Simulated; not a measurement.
# Cd2Sb4Se6Br4, PBE: a self-consistent calculation at fixed positions

Program: an electronic-structure code (development build), plane waves with its own PAW datasets. The cell is strained, with displaced atoms. It was generated, and needn't be a real material.

## Input

Lengths are in Å, energies in eV and positions fractional. Keys for the starting density, mixing and convergence are left out.

```yaml
crystal:
  lattice:
    - [-0.014613, 3.92627, 0.013902]
    - [10.200115, -2.001242, 0.129376]
    - [-4.619912, 1.943173, -10.308673]
  atoms:
    - { symbol: Cd, position: [0.348228, 0.154237, 0.445532] }
    - { symbol: Cd, position: [0.596171, 0.841293, 0.536284] }
    - { symbol: Sb, position: [0.982757, 0.292919, 0.19331] }
    - { symbol: Sb, position: [0.994897, 0.705634, 0.792584] }
    - { symbol: Sb, position: [0.702688, 0.321342, 0.909424] }
    - { symbol: Sb, position: [0.328427, 0.689135, 0.089109] }
    - { symbol: Se, position: [0.254156, 0.498262, 0.866885] }
    - { symbol: Se, position: [0.699859, 0.502415, 0.127034] }
    - { symbol: Se, position: [0.058473, 0.189353, 0.960249] }
    - { symbol: Se, position: [0.928169, 0.827451, 0.051649] }
    - { symbol: Se, position: [0.454179, 0.153154, 0.209233] }
    - { symbol: Se, position: [0.556683, 0.856859, 0.777911] }
    - { symbol: Br, position: [0.216581, 0.070668, 0.637333] }
    - { symbol: Br, position: [0.706324, 0.917837, 0.332336] }
    - { symbol: Br, position: [0.869881, 0.343697, 0.566233] }
    - { symbol: Br, position: [0.137549, 0.66287, 0.435555] }
kpoints:
  mp_grid: { grid: [5, 2, 2], shift: [0.0, 0.0, 0.0] }
magnetization:
  spin_polarized: false
scf:
  occupations: { method: fermi_dirac }
  lower_state_search: "off"
hamiltonian:
  pseudopotentials: { kind: paw }
  xc: pbe
basis:
  ecutwfc: 420
```

## Result

- Free energy: -86397.0821 eV per cell, -5399.8176 eV per atom (its zero depends on the PAW datasets)
- Energy extrapolated to zero smearing: -86397.0745 eV per cell
- Valence electrons: 224
- k-points at the start of the run: 12
- Spin: not polarised

Electrons near each atom are the smooth valence density's integral over a sphere (radii in Å: Cd 1.40, Sb 1.40, Se 1.40, Br 1.40). The spheres may overlap, only waves up to 11 Å⁻¹ are summed, and the values aren't ionic charges.

| Atom | Electrons |
|---|---|
| Cd 1 | 18.70 |
| Cd 2 | 18.80 |
| Sb 3 | 13.29 |
| Sb 4 | 13.07 |
| Sb 5 | 13.27 |
| Sb 6 | 13.20 |
| Se 7 | 15.16 |
| Se 8 | 15.19 |
| Se 9 | 15.33 |
| Se 10 | 15.17 |
| Se 11 | 15.26 |
| Se 12 | 15.14 |
| Br 13 | 6.13 |
| Br 14 | 6.13 |
| Br 15 | 6.09 |
| Br 16 | 6.21 |

Long-wave Fourier components of the smooth valence density, as its integral over the cell times exp(-iG·r), in electrons:

| h k l | d, Å | Re | Im |
|---|---|---|---|
| 0 0 1 | 10.253 | 33.5 | -2.68 |
| 0 1 0 | 9.249 | 7.11 | -0.03 |
| 0 1 -1 | 9.003 | -9.49 | -0.56 |
| 0 1 1 | 5.767 | -59.5 | -5.81 |
| 0 1 -2 | 5.589 | -8.94 | -0.39 |
| 0 0 2 | 5.126 | 19.4 | -2.95 |
| 0 2 -1 | 5.094 | 16.9 | -1.10 |
| 0 2 0 | 4.625 | -44.4 | 3.27 |
| 0 2 -2 | 4.502 | -21.9 | -1.09 |
| 0 1 2 | 3.850 | 21.7 | -2.10 |
| 1 -1 1 | 3.838 | -16.3 | -2.40 |
| 1 0 0 | 3.833 | -8.54 | -0.61 |
| 0 1 -3 | 3.761 | -31.9 | 1.06 |
| 1 -1 0 | 3.728 | -4.42 | 4.56 |

This state isn't known to be the ground state.
